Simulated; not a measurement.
# TbBi2O5, PBE: a self-consistent calculation at fixed positions

Program: an electronic-structure code (development build), plane waves with its own PAW datasets. The cell is a known structure type with other elements put in, then strained and with its atoms displaced. It was generated, and needn't be a real material.

## Input

Lengths are in Å, energies in eV and positions fractional. Keys for the starting density, mixing and convergence are left out.

```yaml
crystal:
  lattice:
    - [3.712072, -0.048006, -0.00588]
    - [-0.048006, 3.712523, 0.044261]
    - [-0.013567, 0.102126, 8.518457]
  atoms:
    - { symbol: Tb, position: [0.05387, 0.000979, 0.014841] }
    - { symbol: Bi, position: [0.538508, 0.483871, 0.736102] }
    - { symbol: Bi, position: [0.512901, 0.500628, 0.284027] }
    - { symbol: O, position: [0.951029, 0.057887, 0.501739] }
    - { symbol: O, position: [0.512097, 0.01767, 0.825539] }
    - { symbol: O, position: [0.991105, 0.51885, 0.854953] }
    - { symbol: O, position: [0.467918, 0.965944, 0.178224] }
    - { symbol: O, position: [0.018556, 0.47072, 0.143035] }
kpoints:
  mp_grid: { grid: [5, 5, 2], shift: [0.0, 0.0, 0.5] }
magnetization:
  spin_polarized: false
scf:
  occupations: { method: fermi_dirac }
  lower_state_search: "off"
hamiltonian:
  pseudopotentials: { kind: paw }
  xc: pbe
basis:
  ecutwfc: 420
```

## Result

- Free energy: -37565.7606 eV per cell, -4695.7201 eV per atom (its zero depends on the PAW datasets)
- Energy extrapolated to zero smearing: -37565.3887 eV per cell
- Valence electrons: 79
- k-points at the start of the run: 25
- Spin: not polarised

Electrons near each atom are the smooth valence density's integral over a sphere (radii in Å: Tb 1.40, Bi 1.40, O 0.95). The spheres may overlap, only waves up to 11 Å⁻¹ are summed, and the values aren't ionic charges.

| Atom | Electrons |
|---|---|
| Tb 1 | 17.29 |
| Bi 2 | 13.32 |
| Bi 3 | 12.99 |
| O 4 | 5.32 |
| O 5 | 5.88 |
| O 6 | 5.82 |
| O 7 | 5.89 |
| O 8 | 5.81 |

Long-wave Fourier components of the smooth valence density, as its integral over the cell times exp(-iG·r), in electrons:

| h k l | d, Å | Re | Im |
|---|---|---|---|
| 0 0 1 | 8.517 | 19.8 | -1.28 |
| 0 0 2 | 4.258 | -9.04 | -0.18 |
| 1 0 0 | 3.711 | -1.02 | -0.85 |
| 0 1 0 | 3.711 | -0.70 | -2.62 |
| 0 1 1 | 3.432 | 10.4 | 0.40 |
| 1 0 -1 | 3.405 | 15.4 | -5.46 |
| 1 0 1 | 3.399 | 8.15 | -7.44 |
| 0 1 -1 | 3.373 | 8.09 | 3.04 |
| 0 0 3 | 2.839 | -3.67 | -4.00 |
| 0 1 2 | 2.831 | 25.5 | -4.85 |
| 1 0 -2 | 2.801 | 33.3 | -0.19 |
| 1 0 2 | 2.794 | 28.6 | -8.05 |
| 0 1 -2 | 2.765 | 25.4 | 2.53 |
| 1 -1 0 | 2.659 | 9.98 | -3.32 |

This state isn't known to be the ground state.
